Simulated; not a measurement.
# Dy4Sb8Ag4, r2SCAN: a self-consistent calculation at fixed positions

Program: an electronic-structure code (development build), plane waves with its own PAW datasets. The cell is a slab in vacuum. It was generated, and needn't be a real material.

## Input

Lengths are in Å, energies in eV and positions fractional. Keys for the starting density, mixing and convergence are left out.

```yaml
crystal:
  lattice:
    - [4.312477, 0.0, 0.0]
    - [-0.921912, -10.344252, 0.0]
    - [0.0, 0.0, 23.19772789]
  atoms:
    - { symbol: Dy, position: [0.218824, 0.264678, 0.36930123] }
    - { symbol: Dy, position: [0.197609, 0.256343, 0.54382404] }
    - { symbol: Dy, position: [0.711673, 0.733548, 0.45932458] }
    - { symbol: Dy, position: [0.645311, 0.722833, 0.63118305] }
    - { symbol: Sb, position: [0.20525, 0.806906, 0.37029402] }
    - { symbol: Sb, position: [0.166389, 0.798921, 0.54222665] }
    - { symbol: Sb, position: [0.724994, 0.179168, 0.45887661] }
    - { symbol: Sb, position: [0.643918, 0.165283, 0.63144865] }
    - { symbol: Ag, position: [0.731283, 0.001241, 0.3690939] }
    - { symbol: Ag, position: [0.653915, 0.977636, 0.54224027] }
    - { symbol: Ag, position: [0.211447, 0.988305, 0.45630763] }
    - { symbol: Ag, position: [0.143032, 0.983191, 0.63358481] }
    - { symbol: Sb, position: [0.746936, 0.49906, 0.3664152] }
    - { symbol: Sb, position: [0.651436, 0.493791, 0.54576269] }
    - { symbol: Sb, position: [0.210553, 0.492664, 0.45726182] }
    - { symbol: Sb, position: [0.14773, 0.502034, 0.62706965] }
kpoints:
  mp_grid: { grid: [4, 2, 1], shift: [0.0, 0.5, 0.0] }
magnetization:
  spin_polarized: false
scf:
  occupations: { method: fermi_dirac }
hamiltonian:
  pseudopotentials: { kind: paw }
  xc: r2scan
efield:
  axis: 3
  dipole_correction: true
basis:
  ecutwfc: 500
```

## Result

- Free energy: -124866.8077 eV per cell, -7804.1755 eV per atom (its zero depends on the PAW datasets)
- Energy extrapolated to zero smearing: -124866.1775 eV per cell
- Valence electrons: 276
- k-points at the start of the run: 4
- Spin: not polarised

Electrons near each atom are the smooth valence density's integral over a sphere (radii in Å: Dy 1.40, Sb 1.40, Ag 1.40). The spheres may overlap, only waves up to 11 Å⁻¹ are summed, and the values aren't ionic charges.

| Atom | Electrons |
|---|---|
| Dy 1 | 17.82 |
| Dy 2 | 17.92 |
| Dy 3 | 17.95 |
| Dy 4 | 17.86 |
| Sb 5 | 13.11 |
| Sb 6 | 13.35 |
| Sb 7 | 13.29 |
| Sb 8 | 13.12 |
| Ag 9 | 18.03 |
| Ag 10 | 18.20 |
| Ag 11 | 18.20 |
| Ag 12 | 18.04 |
| Sb 13 | 13.08 |
| Sb 14 | 13.27 |
| Sb 15 | 13.21 |
| Sb 16 | 13.17 |

Long-wave Fourier components of the smooth valence density, as the integral over the cell of the density times exp(-iG·r), in electrons:

| h k l | d, Å | Re | Im |
|---|---|---|---|
| 0 0 1 | 23.198 | -225 | 0.54 |
| 0 0 2 | 11.599 | 104 | -1.00 |
| 0 1 0 | 10.344 | 30.9 | 6.08 |
| 0 1 1 | 9.447 | -32.5 | -4.62 |
| 0 1 -1 | 9.447 | -17.8 | -5.72 |
| 0 0 3 | 7.733 | 11.4 | 1.24 |
| 0 1 2 | 7.720 | 20.1 | 3.54 |
| 0 1 -2 | 7.720 | 3.10 | 2.45 |
| 0 1 3 | 6.193 | -0.38 | -3.83 |
| 0 1 -3 | 6.193 | 2.79 | 2.09 |
| 0 0 4 | 5.799 | -61.0 | -1.13 |
| 0 2 0 | 5.172 | 15.5 | 2.33 |
| 0 1 4 | 5.059 | -16.0 | 4.45 |
| 0 1 -4 | 5.059 | 3.72 | -4.61 |

This state isn't known to be the ground state. Spin polarisation was switched off, and a magnetic state may lie much lower.
